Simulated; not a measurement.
# B2Ru3La, a composed functional: a self-consistent calculation at fixed positions

Program: an electronic-structure code (development build), plane waves with its own PAW datasets. The cell is disordered. It was generated, and needn't be a real material.

## Input

Lengths are in Å, energies in eV and positions fractional. Keys for the starting density, mixing and convergence are left out.

```yaml
crystal:
  lattice:
    - [4.66011, 0.454067, 0.215294]
    - [0.340951, 5.042138, -0.246239]
    - [0.349239, -0.21086, 3.750005]
  atoms:
    - { symbol: B, position: [0.544605, 0.050341, 0.439898] }
    - { symbol: B, position: [0.274169, 0.297008, 0.733409] }
    - { symbol: Ru, position: [0.743726, 0.750903, 0.716971] }
    - { symbol: Ru, position: [0.828712, 0.259885, 0.699235] }
    - { symbol: Ru, position: [0.443281, 0.419227, 0.230949] }
    - { symbol: La, position: [0.169218, 0.927497, 0.095348] }
kpoints:
  mp_grid: { grid: [4, 4, 5], shift: [0.5, 0.0, 0.5] }
magnetization:
  spin_polarized: false
scf:
  occupations: { method: fermi_dirac, width: 0.0385 }
  lower_state_search: "off"
hamiltonian:
  pseudopotentials: { kind: paw }
  xc: { exchange: r2scan, correlation: pbesol }
basis:
  ecutwfc: 500
```

## Result

- Free energy: -24281.2242 eV per cell, -4046.8707 eV per atom (its zero depends on the PAW datasets)
- Energy extrapolated to zero smearing: -24281.2119 eV per cell
- Valence electrons: 65
- k-points at the start of the run: 40
- Spin: not polarised

Electrons near each atom are the smooth valence density's integral over a sphere (radii in Å: B 1.15, Ru 1.40, La 1.40). The spheres may overlap, only waves up to 11 Å⁻¹ are summed, and the values aren't ionic charges.

| Atom | Electrons |
|---|---|
| B 1 | 3.24 |
| B 2 | 3.12 |
| Ru 3 | 15.34 |
| Ru 4 | 15.61 |
| Ru 5 | 15.47 |
| La 6 | 8.63 |

Long-wave Fourier components of the smooth valence density, as the integral over the cell of the density times exp(-iG·r), in electrons:

| h k l | d, Å | Re | Im |
|---|---|---|---|
| 0 1 0 | 4.956 | -4.10 | -6.02 |
| 1 0 0 | 4.573 | -5.44 | 11.9 |
| 0 0 1 | 3.711 | -1.87 | 8.69 |
| 1 1 0 | 3.703 | 6.95 | 0.89 |
| 0 1 -1 | 3.161 | 4.01 | -2.51 |
| 1 0 1 | 3.121 | -21.6 | 3.93 |
| 1 -1 0 | 3.099 | 11.0 | -0.88 |
| 0 1 1 | 2.811 | -2.07 | 7.02 |
| 1 0 -1 | 2.690 | 19.3 | -18.2 |
| 1 1 1 | 2.663 | 13.1 | -9.00 |
| 1 -1 1 | 2.620 | -4.34 | -9.72 |
| 1 1 -1 | 2.581 | -6.46 | 8.89 |
| 0 2 0 | 2.478 | -10.0 | 9.98 |
| 1 2 0 | 2.360 | -3.08 | -19.8 |

This state isn't known to be the ground state.
